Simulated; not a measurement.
# C2F10P2, r2SCAN: a self-consistent calculation at fixed positions

Program: an electronic-structure code (development build), plane waves with its own PAW datasets. The cell is a known structure type with other elements put in, then strained and with its atoms displaced. It was generated, and needn't be a real material.

## Input

Lengths are in Å, energies in eV and positions fractional. Keys for the starting density, mixing and convergence are left out.

```yaml
crystal:
  lattice:
    - [4.341772, 3.182616, 0.153896]
    - [4.254855, -3.061682, 0.165279]
    - [2.895274, 0.056034, -6.427471]
  atoms:
    - { symbol: C, position: [0.000706, 0.99122, 0.992511] }
    - { symbol: C, position: [0.994684, 0.01247, 0.507213] }
    - { symbol: F, position: [0.744295, 0.792996, 0.117597] }
    - { symbol: F, position: [0.215876, 0.254321, 0.384672] }
    - { symbol: F, position: [0.265574, 0.208095, 0.873091] }
    - { symbol: F, position: [0.798739, 0.76755, 0.618139] }
    - { symbol: P, position: [0.541555, 0.44536, 0.771766] }
    - { symbol: P, position: [0.453344, 0.563603, 0.241305] }
    - { symbol: F, position: [0.725842, 0.302502, 0.03077] }
    - { symbol: F, position: [0.698919, 0.281734, 0.459531] }
    - { symbol: F, position: [0.293341, 0.668553, 0.959251] }
    - { symbol: F, position: [0.303376, 0.721225, 0.51911] }
    - { symbol: F, position: [0.926944, 0.071241, 0.738486] }
    - { symbol: F, position: [0.064062, 0.934585, 0.251962] }
kpoints:
  mp_grid: { grid: [4, 4, 3], shift: [0.0, 0.5, 0.0] }
magnetization:
  spin_polarized: false
scf:
  occupations: { method: methfessel_paxton, width: 0.2065 }
  lower_state_search: "off"
hamiltonian:
  pseudopotentials: { kind: paw }
  xc: r2scan
basis:
  ecutwfc: 500
```

## Result

- Free energy: -10097.0093 eV per cell, -721.2150 eV per atom (its zero depends on the PAW datasets)
- Energy extrapolated to zero smearing: -10097.0103 eV per cell
- Valence electrons: 88
- k-points at the start of the run: 24
- Spin: not polarised

Electrons near each atom are the smooth valence density's integral over a sphere (radii in Å: C 1.06, F 0.96, P 1.39). The spheres may overlap, only waves up to 11 Å⁻¹ are summed, and the values aren't ionic charges.

| Atom | Electrons |
|---|---|
| C 1 | 2.99 |
| C 2 | 3.19 |
| F 3 | 6.64 |
| F 4 | 6.62 |
| F 5 | 6.63 |
| F 6 | 6.64 |
| P 7 | 3.82 |
| P 8 | 3.67 |
| F 9 | 6.65 |
| F 10 | 6.64 |
| F 11 | 6.68 |
| F 12 | 6.63 |
| F 13 | 6.70 |
| F 14 | 6.64 |

Long-wave Fourier components of the smooth valence density, as its integral over the cell times exp(-iG·r), in electrons:

| h k l | d, Å | Re | Im |
|---|---|---|---|
| 0 0 1 | 6.530 | -0.42 | 0.10 |
| 1 0 0 | 4.972 | 7.42 | 0.36 |
| 0 1 0 | 4.858 | 8.26 | -0.64 |
| 1 0 1 | 4.509 | -3.76 | 0.73 |
| 0 1 1 | 4.402 | 0.76 | 0.57 |
| 1 1 1 | 4.170 | -1.77 | -0.25 |
| 1 1 0 | 3.984 | 21.7 | 1.94 |
| 1 0 -1 | 3.566 | -1.38 | 0.42 |
| 0 1 -1 | 3.535 | -3.12 | -0.33 |
| 0 0 2 | 3.265 | 11.8 | 1.68 |
| 1 1 2 | 3.179 | 12.2 | 1.25 |
| 1 -1 0 | 3.121 | 16.5 | 1.71 |
| 1 0 2 | 3.089 | 14.4 | -2.16 |
| 0 1 2 | 3.046 | 11.7 | -2.02 |

This state isn't known to be the ground state.
